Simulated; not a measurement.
# Ce2, r2SCAN: a self-consistent calculation at fixed positions

Program: an electronic-structure code (development build), plane waves with its own PAW datasets. The cell is strained, with displaced atoms. It was generated, and needn't be a real material.

## Input

Lengths are in Å, energies in eV and positions fractional. Keys for the starting density, mixing and convergence are left out.

```yaml
crystal:
  lattice:
    - [1.59373547, 3.01734424, -0.03420985]
    - [1.45873584, -2.94781056, 0.00053844]
    - [0.05709121, 0.03034618, -5.33403799]
  atoms:
    - { symbol: Ce, position: [0.10008609, 0.8922392, 0.74583726], spin: 1.0 }
    - { symbol: Ce, position: [0.88847516, 0.09724491, 0.2563772], spin: 1.0 }
kpoints:
  mp_grid: { grid: [6, 7, 4], shift: [0.0, 0.5, 0.5] }
magnetization:
  spin_polarized: true
scf:
  occupations: { method: fermi_dirac }
hamiltonian:
  pseudopotentials: { kind: paw }
  xc: r2scan
basis:
  ecutwfc: 500
```

## Result

- Free energy: -13179.3793 eV per cell, -6589.6896 eV per atom (its zero depends on the PAW datasets)
- Energy extrapolated to zero smearing: -13179.3044 eV per cell
- Valence electrons: 24
- k-points at the start of the run: 84
- Spin: collinear, with every site's spin moment under 0.01 μB

Electrons near each atom are the smooth valence density's integral over a sphere (radii in Å: Ce 1.40). The spheres may overlap, only waves up to 11 Å⁻¹ are summed, and the values aren't ionic charges.

| Atom | Electrons |
|---|---|
| Ce 1 | 9.74 |
| Ce 2 | 9.74 |

Long-wave Fourier components of the smooth valence density, as its integral over the cell times exp(-iG·r), in electrons:

| h k l | d, Å | Re | Im |
|---|---|---|---|
| 0 0 1 | 5.333 | -0.58 | 0.00 |
| 1 -1 0 | 2.980 | 2.36 | 0.01 |
| 1 0 0 | 2.766 | 6.12 | 0.22 |
| 0 1 0 | 2.666 | 5.74 | 0.19 |
| 0 0 2 | 2.666 | -7.08 | 0.10 |
| 1 -1 1 | 2.614 | 6.46 | -0.03 |
| 1 -1 -1 | 2.590 | -6.45 | -0.06 |
| 1 0 1 | 2.480 | 3.50 | 0.10 |
| 1 0 -1 | 2.431 | -3.64 | -0.16 |
| 0 1 1 | 2.398 | -3.41 | -0.09 |
| 0 1 -1 | 2.372 | 3.01 | 0.12 |
| 1 -1 2 | 1.998 | -0.89 | 0.01 |
| 1 -1 -2 | 1.977 | -0.51 | -0.01 |
| 1 0 2 | 1.944 | -2.04 | -0.04 |

This state isn't known to be the ground state. An open f shell has many self-consistent states, and a run often ends in a higher one.
